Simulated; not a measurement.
# Re2Br11ClK4, r2SCAN: a self-consistent calculation at fixed positions

Program: an electronic-structure code (development build), plane waves with its own PAW datasets. The cell is a crystal's, with a point defect. It was generated, and needn't be a real material.

## Input

Lengths are in Å, energies in eV and positions fractional. Keys for the starting density, mixing and convergence are left out.

```yaml
crystal:
  lattice:
    - [-5.328916, -0.047078, 5.333517]
    - [5.25319, 0.17948, 5.257791]
    - [0.226559, 10.595914, 0.132402]
  atoms:
    - { symbol: Re, position: [0.000439, 0.006117, 0.000422] }
    - { symbol: Re, position: [0.500677, 0.4952, 0.493967] }
    - { symbol: Br, position: [0.264149, 0.736633, 0.498733] }
    - { symbol: Br, position: [0.763334, 0.237944, 0.00412] }
    - { symbol: Cl, position: [0.994054, 0.990395, 0.239007] }
    - { symbol: Br, position: [0.50458, 0.5003, 0.742665] }
    - { symbol: Br, position: [0.237118, 0.768335, 0.001423] }
    - { symbol: Br, position: [0.733075, 0.2498, 0.507549] }
    - { symbol: Br, position: [0.000194, 0.000356, 0.75422] }
    - { symbol: Br, position: [0.49999, 0.504118, 0.265666] }
    - { symbol: Br, position: [0.237953, 0.245007, 0.00192] }
    - { symbol: Br, position: [0.743169, 0.731684, 0.503774] }
    - { symbol: Br, position: [0.26021, 0.266241, 0.508144] }
    - { symbol: Br, position: [0.765905, 0.763639, 0.99393] }
    - { symbol: K, position: [0.995592, 0.486557, 0.247216] }
    - { symbol: K, position: [0.500104, 0.00067, 0.746953] }
    - { symbol: K, position: [0.004689, 0.509008, 0.751407] }
    - { symbol: K, position: [0.495711, 2.1e-05, 0.248025] }
kpoints:
  mp_grid: { grid: [3, 3, 2], shift: [0.0, 0.5, 0.5] }
magnetization:
  spin_polarized: false
scf:
  occupations: { method: fermi_dirac }
  lower_state_search: "off"
hamiltonian:
  pseudopotentials: { kind: paw }
  xc: r2scan
total_charge: -1
basis:
  ecutwfc: 500
```

## Result

- Free energy: -59751.8961 eV per cell, -3319.5498 eV per atom (its zero depends on the PAW datasets)
- Energy extrapolated to zero smearing: -59751.5762 eV per cell
- Valence electrons: 151
- k-points at the start of the run: 9
- Spin: not polarised

Electrons near each atom are the smooth valence density's integral over a sphere (radii in Å: Re 1.40, Br 1.40, Cl 1.28, K 1.40). The spheres may overlap, only waves up to 11 Å⁻¹ are summed, and the values aren't ionic charges.

| Atom | Electrons |
|---|---|
| Re 1 | 13.46 |
| Re 2 | 13.55 |
| Br 3 | 6.15 |
| Br 4 | 6.16 |
| Cl 5 | 6.21 |
| Br 6 | 6.12 |
| Br 7 | 6.16 |
| Br 8 | 6.15 |
| Br 9 | 6.12 |
| Br 10 | 6.20 |
| Br 11 | 6.15 |
| Br 12 | 6.14 |
| Br 13 | 6.17 |
| Br 14 | 6.15 |
| K 15 | 7.78 |
| K 16 | 7.78 |
| K 17 | 7.78 |
| K 18 | 7.78 |

Long-wave Fourier components of the smooth valence density, as its integral over the cell times exp(-iG·r), in electrons:

| h k l | d, Å | Re | Im |
|---|---|---|---|
| 0 0 1 | 10.586 | -0.14 | 0.10 |
| 1 0 0 | 7.539 | 0.46 | 0.20 |
| 0 1 0 | 7.426 | 0.31 | -0.67 |
| 0 1 1 | 6.222 | 29.6 | -0.08 |
| 1 0 -1 | 6.178 | 30.8 | -0.15 |
| 1 0 1 | 6.105 | 30.6 | -0.06 |
| 0 1 -1 | 5.946 | 30.0 | -0.15 |
| 1 1 0 | 5.294 | 17.8 | 0.49 |
| 0 0 2 | 5.293 | 16.8 | -0.95 |
| 1 -1 0 | 5.287 | 17.8 | 0.02 |
| 1 -1 -1 | 4.813 | -0.84 | 0.95 |
| 1 1 1 | 4.784 | -1.43 | -2.40 |
| 1 1 -1 | 4.687 | 0.71 | 0.21 |
| 1 -1 1 | 4.651 | 0.32 | 0.23 |

This state isn't known to be the ground state.
